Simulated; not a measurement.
# Sn2Mg3, a composed functional: a self-consistent calculation at fixed positions

Program: an electronic-structure code (development build), plane waves with its own PAW datasets. The cell is a crystal's, with a point defect. It was generated, and needn't be a real material.

## Input

Lengths are in Å, energies in eV and positions fractional. Keys for the starting density, mixing and convergence are left out.

```yaml
crystal:
  lattice:
    - [0.100496, 3.377902, 3.545558]
    - [3.549713, 0.049043, 3.597011]
    - [3.514601, 3.394243, 0.084155]
  atoms:
    - { symbol: Sn, position: [0.000694, 0.005997, 0.997992] }
    - { symbol: Sn, position: [0.237908, 0.246928, 0.266968] }
    - { symbol: Mg, position: [0.623147, 0.625399, 0.632041] }
    - { symbol: Mg, position: [0.138986, 0.617233, 0.632385] }
    - { symbol: Mg, position: [0.622376, 0.628568, 0.118685] }
kpoints:
  mp_grid: { grid: [5, 5, 5], shift: [0.5, 0.5, 0.0] }
magnetization:
  spin_polarized: false
scf:
  occupations: { method: fermi_dirac, width: 0.0385 }
  lower_state_search: "off"
hamiltonian:
  pseudopotentials: { kind: paw }
  xc: { exchange: r2scan, correlation: pbesol }
basis:
  ecutwfc: 500
```

## Result

- Free energy: -17875.1760 eV per cell, -3575.0352 eV per atom (its zero depends on the PAW datasets)
- Energy extrapolated to zero smearing: -17875.1723 eV per cell
- Valence electrons: 58
- k-points at the start of the run: 63
- Spin: not polarised

Electrons near each atom are the smooth valence density's integral over a sphere (radii in Å: Sn 1.40, Mg 1.40). The spheres may overlap, only waves up to 11 Å⁻¹ are summed, and the values aren't ionic charges.

| Atom | Electrons |
|---|---|
| Sn 1 | 12.57 |
| Sn 2 | 12.57 |
| Mg 3 | 9.61 |
| Mg 4 | 9.54 |
| Mg 5 | 9.56 |

Long-wave Fourier components of the smooth valence density, as its integral over the cell times exp(-iG·r), in electrons:

| h k l | d, Å | Re | Im |
|---|---|---|---|
| 1 1 1 | 4.078 | 4.48 | 4.26 |
| 0 1 0 | 4.000 | -6.92 | 6.46 |
| 0 0 1 | 3.952 | 4.01 | -3.42 |
| 1 0 0 | 3.926 | 4.37 | -4.93 |
| 1 1 0 | 3.527 | 0.36 | -8.95 |
| 0 1 1 | 3.479 | -0.44 | -7.03 |
| 1 0 1 | 3.361 | 0.34 | 7.75 |
| 1 2 1 | 2.526 | 20.4 | -0.33 |
| 2 1 1 | 2.444 | 7.12 | 1.77 |
| 1 1 2 | 2.441 | 6.99 | -1.70 |
| 1 0 -1 | 2.431 | 6.90 | 1.85 |
| 0 1 -1 | 2.422 | 19.5 | 1.76 |
| 1 -1 0 | 2.395 | 19.3 | 1.79 |
| 2 2 1 | 2.147 | 9.60 | -11.0 |

This state isn't known to be the ground state.
